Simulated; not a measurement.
# Ag2O3Al2, PBE: a self-consistent calculation at fixed positions

Program: an electronic-structure code (development build), plane waves with its own PAW datasets. The cell is a crystal's, with a point defect. It was generated, and needn't be a real material.

## Input

Lengths are in Å, energies in eV and positions fractional. Keys for the starting density, mixing and convergence are left out.

```yaml
crystal:
  lattice:
    - [3.006374, 0.015121, -0.021549]
    - [-1.490091, 2.527422, 0.04406]
    - [-0.090922, 0.162167, 12.364822]
  atoms:
    - { symbol: Ag, position: [0.366084, 0.684265, 0.249564] }
    - { symbol: Ag, position: [0.638848, 0.315879, 0.7471] }
    - { symbol: O, position: [0.655785, 0.329463, 0.575222] }
    - { symbol: O, position: [0.338071, 0.633528, 0.421527] }
    - { symbol: O, position: [0.633522, 0.32817, 0.928715] }
    - { symbol: Al, position: [0.043959, 0.090003, 0.997082] }
    - { symbol: Al, position: [0.992221, 0.930905, 0.514135] }
kpoints:
  mp_grid: { grid: [7, 7, 2], shift: [0.5, 0.5, 0.5] }
magnetization:
  spin_polarized: false
scf:
  occupations: { method: fermi_dirac }
  lower_state_search: "off"
hamiltonian:
  pseudopotentials: { kind: paw }
  xc: pbe
basis:
  ecutwfc: 420
```

## Result

- Free energy: -17960.5932 eV per cell, -2565.7990 eV per atom (its zero depends on the PAW datasets)
- Energy extrapolated to zero smearing: -17960.5676 eV per cell
- Valence electrons: 62
- k-points at the start of the run: 49
- Spin: not polarised

Electrons near each atom are the smooth valence density's integral over a sphere (radii in Å: Ag 1.40, O 0.95, Al 1.40). The spheres may overlap, only waves up to 11 Å⁻¹ are summed, and the values aren't ionic charges.

| Atom | Electrons |
|---|---|
| Ag 1 | 17.97 |
| Ag 2 | 18.09 |
| O 3 | 5.88 |
| O 4 | 5.70 |
| O 5 | 5.79 |
| Al 6 | 2.89 |
| Al 7 | 3.67 |

Long-wave Fourier components of the smooth valence density, as its integral over the cell times exp(-iG·r), in electrons:

| h k l | d, Å | Re | Im |
|---|---|---|---|
| 0 0 1 | 12.361 | -5.46 | 2.67 |
| 0 0 2 | 6.180 | -20.3 | 3.53 |
| 0 0 3 | 4.120 | 0.50 | 5.15 |
| 0 0 4 | 3.090 | 22.5 | 5.31 |
| 1 0 0 | 2.598 | -21.5 | 3.14 |
| 1 -1 0 | 2.574 | -13.6 | -3.42 |
| 1 0 1 | 2.542 | -19.5 | 1.50 |
| 1 0 -1 | 2.542 | 22.5 | 3.35 |
| 0 1 0 | 2.534 | -15.0 | -4.06 |
| 1 -1 -1 | 2.533 | -23.4 | -2.04 |
| 1 -1 1 | 2.507 | 26.0 | -4.36 |
| 0 1 1 | 2.496 | 26.6 | -2.95 |
| 0 0 5 | 2.472 | 2.56 | 3.46 |
| 0 1 -1 | 2.470 | -21.6 | -2.06 |

This state isn't known to be the ground state.
